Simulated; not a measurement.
# NAgO2Se2Nd2, a composed functional: a self-consistent calculation at fixed positions

Program: an electronic-structure code (development build), plane waves with its own PAW datasets. The cell is a stack of two films. It was generated, and needn't be a real material.

## Input

Lengths are in Å, energies in eV and positions fractional. Keys for the starting density, mixing and convergence are left out.

```yaml
crystal:
  lattice:
    - [3.807684, 0.056517, -0.046642]
    - [1.959928, 3.896797, 0.003024]
    - [-0.136183, 0.077512, 12.010211]
  atoms:
    - { symbol: "N", position: [0.899221, 0.538395, 0.082682], spin: 0.0 }
    - { symbol: Ag, position: [0.128167, 0.094601, 0.270943], spin: 0.0 }
    - { symbol: O, position: [0.882372, 0.607062, 0.186649], spin: 0.0 }
    - { symbol: O, position: [0.043508, 0.223284, 0.070833], spin: 0.0 }
    - { symbol: Se, position: [0.111799, 0.90695, 0.60249], spin: 0.0 }
    - { symbol: Se, position: [0.46816, 0.250246, 0.917281], spin: 0.0 }
    - { symbol: Nd, position: [0.450916, 0.2514, 0.454424], spin: 3.0 }
    - { symbol: Nd, position: [0.796767, 0.573141, 0.761127], spin: 3.0 }
kpoints:
  mp_grid: { grid: [5, 5, 2], shift: [0.0, 0.5, 0.0] }
magnetization:
  spin_polarized: true
scf:
  occupations: { method: fermi_dirac }
hamiltonian:
  pseudopotentials: { kind: paw }
  xc:
    exchange: { pbe: { weight: 1.0, kappa: 1.077, mu: 0.1365 } }
    correlation: lyp
basis:
  ecutwfc: 420
```

## Result

- Free energy: -34346.9920 eV per cell, -4293.3740 eV per atom (its zero depends on the PAW datasets)
- Energy extrapolated to zero smearing: -34346.8188 eV per cell
- Valence electrons: 96
- k-points at the start of the run: 26
- Spin: collinear
- Total spin moment of the cell: about 6.7 μB

Electrons near each atom are the smooth valence density's integral over a sphere (radii in Å: N 1.02, Ag 1.40, O 0.95, Se 1.40, Nd 1.40). The spheres may overlap, only waves up to 11 Å⁻¹ are summed, and the values aren't ionic charges. The spin moments are the program's own, from other spheres that don't overlap.

| Atom | Electrons | Spin moment, μB |
|---|---|---|
| N 1 | 5.96 | 0.00 |
| Ag 2 | 18.02 | 0.00 |
| O 3 | 5.89 | 0.00 |
| O 4 | 5.97 | -0.01 |
| Se 5 | 15.19 | -0.04 |
| Se 6 | 14.92 | -0.12 |
| Nd 7 | 11.60 | 3.36 |
| Nd 8 | 11.51 | 3.19 |

Long-wave Fourier components of the smooth valence density, as its integral over the cell times exp(-iG·r), in electrons:

| h k l | d, Å | Re | Im |
|---|---|---|---|
| 0 0 1 | 12.007 | -1.18 | -2.15 |
| 0 0 2 | 6.003 | -4.85 | -1.33 |
| 0 0 3 | 4.002 | -0.54 | 16.4 |
| 0 1 0 | 3.867 | 8.48 | -19.4 |
| 0 1 1 | 3.696 | -24.6 | -17.3 |
| 0 1 -1 | 3.666 | -3.44 | -1.02 |
| 1 1 0 | 3.455 | -4.06 | -7.91 |
| 1 0 0 | 3.375 | 12.6 | -11.0 |
| 1 1 -1 | 3.334 | -1.18 | -4.86 |
| 1 1 1 | 3.307 | -28.3 | 5.35 |
| 1 0 -1 | 3.273 | 4.60 | 21.6 |
| 0 1 2 | 3.272 | 20.8 | -13.0 |
| 0 1 -2 | 3.231 | -21.0 | -7.77 |
| 1 0 1 | 3.227 | -11.7 | -2.12 |

This state isn't known to be the ground state. An open f shell has many self-consistent states, and a run often ends in a higher one.
